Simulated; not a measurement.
# NaSr2Rh, a composed functional: a self-consistent calculation at fixed positions

Program: an electronic-structure code (development build), plane waves with its own PAW datasets. The cell is a known structure type with other elements put in, at an estimated volume. It was generated, and needn't be a real material.

## Input

Lengths are in Å, energies in eV and positions fractional. Keys for the starting density, mixing and convergence are left out.

```yaml
crystal:
  lattice:
    - [3.92961012, 0.0, 0.0]
    - [-1.96480506, 3.40314571, 0.0]
    - [0.0, -2.26875975, 6.56711002]
  atoms:
    - { symbol: Na, position: [0.0, 0.0, 0.0] }
    - { symbol: Sr, position: [0.234, 0.468, 0.702] }
    - { symbol: Sr, position: [0.766, 0.532, 0.298] }
    - { symbol: Rh, position: [0.5, 0.0, 0.5] }
kpoints:
  mp_grid: { grid: [5, 6, 3], shift: [0.0, 0.0, 0.5] }
magnetization:
  spin_polarized: false
scf:
  occupations: { method: fermi_dirac }
  lower_state_search: "off"
hamiltonian:
  pseudopotentials: { kind: paw }
  xc: { exchange: b88, correlation: lda }
basis:
  ecutwfc: 420
```

## Result

- Free energy: -15168.1423 eV per cell, -3792.0356 eV per atom (its zero depends on the PAW datasets)
- Energy extrapolated to zero smearing: -15168.1157 eV per cell
- Valence electrons: 46
- k-points at the start of the run: 46
- Spin: not polarised

Electrons near each atom are the smooth valence density's integral over a sphere (radii in Å: Na 1.40, Sr 1.40, Rh 1.40). The spheres may overlap, only waves up to 11 Å⁻¹ are summed, and the values aren't ionic charges.

| Atom | Electrons |
|---|---|
| Na 1 | 8.46 |
| Sr 2 | 8.49 |
| Sr 3 | 8.49 |
| Rh 4 | 16.72 |

Long-wave Fourier components of the smooth valence density, as its integral over the cell times exp(-iG·r), in electrons:

| h k l | d, Å | Re | Im |
|---|---|---|---|
| 0 0 1 | 6.567 | -12.2 | 0.00 |
| 1 0 0 | 3.353 | -3.99 | 0.00 |
| 0 1 -1 | 3.353 | -3.98 | 0.00 |
| 1 -1 0 | 3.353 | -3.99 | 0.00 |
| 0 0 2 | 3.284 | 9.99 | 0.00 |
| 1 0 -1 | 3.217 | 8.36 | 0.00 |
| 1 -1 1 | 3.217 | 8.36 | 0.00 |
| 0 1 0 | 3.217 | 8.37 | 0.00 |
| 1 0 1 | 2.800 | 24.5 | 0.00 |
| 0 1 -2 | 2.800 | 24.5 | 0.00 |
| 1 -1 -1 | 2.800 | 24.5 | 0.00 |
| 1 0 -2 | 2.575 | 0.49 | 0.00 |
| 1 -1 2 | 2.575 | 0.49 | 0.00 |
| 0 1 1 | 2.575 | 0.50 | 0.00 |

This state isn't known to be the ground state.
